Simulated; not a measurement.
# RhH3N, a composed functional: a self-consistent calculation at fixed positions

Program: an electronic-structure code (development build), plane waves with its own PAW datasets. The cell is a known structure type with other elements put in, then strained and with its atoms displaced. It was generated, and needn't be a real material.

## Input

Lengths are in Å, energies in eV and positions fractional. Keys for the starting density, mixing and convergence are left out.

```yaml
crystal:
  lattice:
    - [3.279064, 0.00433, 0.044138]
    - [0.00433, 3.305795, -0.035409]
    - [0.044138, -0.035409, 3.392836]
  atoms:
    - { symbol: Rh, position: [0.028659, 0.973111, 0.002697] }
    - { symbol: H, position: [0.971363, 0.517625, 0.541186] }
    - { symbol: H, position: [0.484215, 0.024032, 0.524756] }
    - { symbol: H, position: [0.457723, 0.487022, 0.004244] }
    - { symbol: "N", position: [0.502221, 0.50919, 0.467852] }
kpoints:
  mp_grid: { grid: [6, 5, 5], shift: [0.5, 0.0, 0.5] }
magnetization:
  spin_polarized: false
scf:
  occupations: { method: fermi_dirac }
  lower_state_search: "off"
hamiltonian:
  pseudopotentials: { kind: paw }
  xc: { exchange: rpbe, correlation: vwn5 }
basis:
  ecutwfc: 420
```

## Result

- Free energy: -6896.0632 eV per cell, -1379.2126 eV per atom (its zero depends on the PAW datasets)
- Energy extrapolated to zero smearing: -6895.9873 eV per cell
- Valence electrons: 25
- k-points at the start of the run: 75
- Spin: not polarised

Electrons near each atom are the smooth valence density's integral over a sphere (radii in Å: Rh 1.40, H 0.66, N 1.02). The spheres may overlap, only waves up to 11 Å⁻¹ are summed, and the values aren't ionic charges.

| Atom | Electrons |
|---|---|
| Rh 1 | 15.92 |
| H 2 | 0.54 |
| H 3 | 0.53 |
| H 4 | 0.54 |
| N 5 | 4.54 |

Long-wave Fourier components of the smooth valence density, as its integral over the cell times exp(-iG·r), in electrons:

| h k l | d, Å | Re | Im |
|---|---|---|---|
| 0 0 1 | 3.391 | 7.60 | -0.64 |
| 0 1 0 | 3.305 | 7.19 | 2.09 |
| 1 0 0 | 3.278 | 7.14 | -2.16 |
| 0 1 -1 | 2.393 | 10.6 | 0.93 |
| 1 0 1 | 2.389 | 10.6 | -1.31 |
| 0 1 1 | 2.342 | 10.4 | 1.61 |
| 1 1 0 | 2.331 | 10.4 | -0.12 |
| 1 0 -1 | 2.326 | 10.3 | -2.15 |
| 1 -1 0 | 2.324 | 9.94 | -2.93 |
| 1 -1 1 | 1.948 | 5.25 | -2.68 |
| 1 1 1 | 1.925 | 5.50 | -0.46 |
| 1 1 -1 | 1.918 | 5.52 | 0.83 |
| 1 -1 -1 | 1.888 | 4.96 | -1.32 |
| 0 0 2 | 1.696 | 7.15 | 0.11 |

This state isn't known to be the ground state.
